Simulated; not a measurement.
# Bi2K2Cs2Se6, a composed functional: a self-consistent calculation at fixed positions

Program: an electronic-structure code (development build), plane waves with its own PAW datasets. The cell is a slab in vacuum. It was generated, and needn't be a real material.

## Input

Lengths are in Å, energies in eV and positions fractional. Keys for the starting density, mixing and convergence are left out.

```yaml
crystal:
  lattice:
    - [11.439602, 0.0, 0.0]
    - [0.110845, -8.313243, 0.0]
    - [0.0, 0.0, 16.093977]
  atoms:
    - { symbol: Bi, position: [0.760025, 0.123832, 0.064678] }
    - { symbol: Bi, position: [0.245299, 0.947399, 0.106189] }
    - { symbol: K, position: [0.001357, 0.075267, 0.224336] }
    - { symbol: K, position: [0.492601, 0.077064, 0.210907] }
    - { symbol: Cs, position: [0.743505, 0.598335, 0.154336] }
    - { symbol: Cs, position: [0.239383, 0.507401, 0.029576] }
    - { symbol: Se, position: [0.961443, 0.249463, 0.057802] }
    - { symbol: Se, position: [0.463106, 0.791529, 0.134859] }
    - { symbol: Se, position: [0.066409, 0.813148, 0.111757] }
    - { symbol: Se, position: [0.539946, 0.256125, 0.060247] }
    - { symbol: Se, position: [0.779334, 0.95501, 0.244403] }
    - { symbol: Se, position: [0.247396, 0.237739, 0.19476] }
kpoints:
  mp_grid: { grid: [2, 2, 1], shift: [0.5, 0.5, 0.0] }
magnetization:
  spin_polarized: false
scf:
  occupations: { method: fermi_dirac, width: 0.1157 }
  lower_state_search: "off"
hamiltonian:
  pseudopotentials: { kind: paw }
  xc: { exchange: r2scan, correlation: pbesol }
basis:
  ecutwfc: 500
```

## Result

- Free energy: -72244.5883 eV per cell, -6020.3824 eV per atom (its zero depends on the PAW datasets)
- Energy extrapolated to zero smearing: -72244.3830 eV per cell
- Valence electrons: 162
- k-points at the start of the run: 2
- Spin: not polarised

Electrons near each atom are the smooth valence density's integral over a sphere (radii in Å: Bi 1.40, K 1.40, Cs 1.40, Se 1.40). The spheres may overlap, only waves up to 11 Å⁻¹ are summed, and the values aren't ionic charges.

| Atom | Electrons |
|---|---|
| Bi 1 | 12.68 |
| Bi 2 | 12.82 |
| K 3 | 7.95 |
| K 4 | 7.95 |
| Cs 5 | 6.69 |
| Cs 6 | 6.68 |
| Se 7 | 14.99 |
| Se 8 | 14.93 |
| Se 9 | 15.18 |
| Se 10 | 14.91 |
| Se 11 | 14.90 |
| Se 12 | 14.92 |

Long-wave Fourier components of the smooth valence density, as its integral over the cell times exp(-iG·r), in electrons:

| h k l | d, Å | Re | Im |
|---|---|---|---|
| 0 0 1 | 16.094 | 99.5 | -105 |
| 1 0 0 | 11.439 | 3.63 | -2.92 |
| 1 0 1 | 9.324 | -0.13 | -7.51 |
| 1 0 -1 | 9.324 | 3.75 | -5.04 |
| 0 1 0 | 8.313 | 48.3 | -20.5 |
| 0 0 2 | 8.047 | -1.96 | -100 |
| 0 1 1 | 7.386 | 12.7 | -57.7 |
| 0 1 -1 | 7.386 | 23.7 | 24.2 |
| 1 1 0 | 6.768 | 11.9 | 6.00 |
| 1 -1 0 | 6.683 | -0.95 | 9.09 |
| 1 0 2 | 6.582 | -10.3 | 0.21 |
| 1 0 -2 | 6.582 | 14.4 | -2.35 |
| 1 1 1 | 6.239 | 20.8 | 2.20 |
| 1 1 -1 | 6.239 | 17.8 | -2.74 |

This state isn't known to be the ground state.
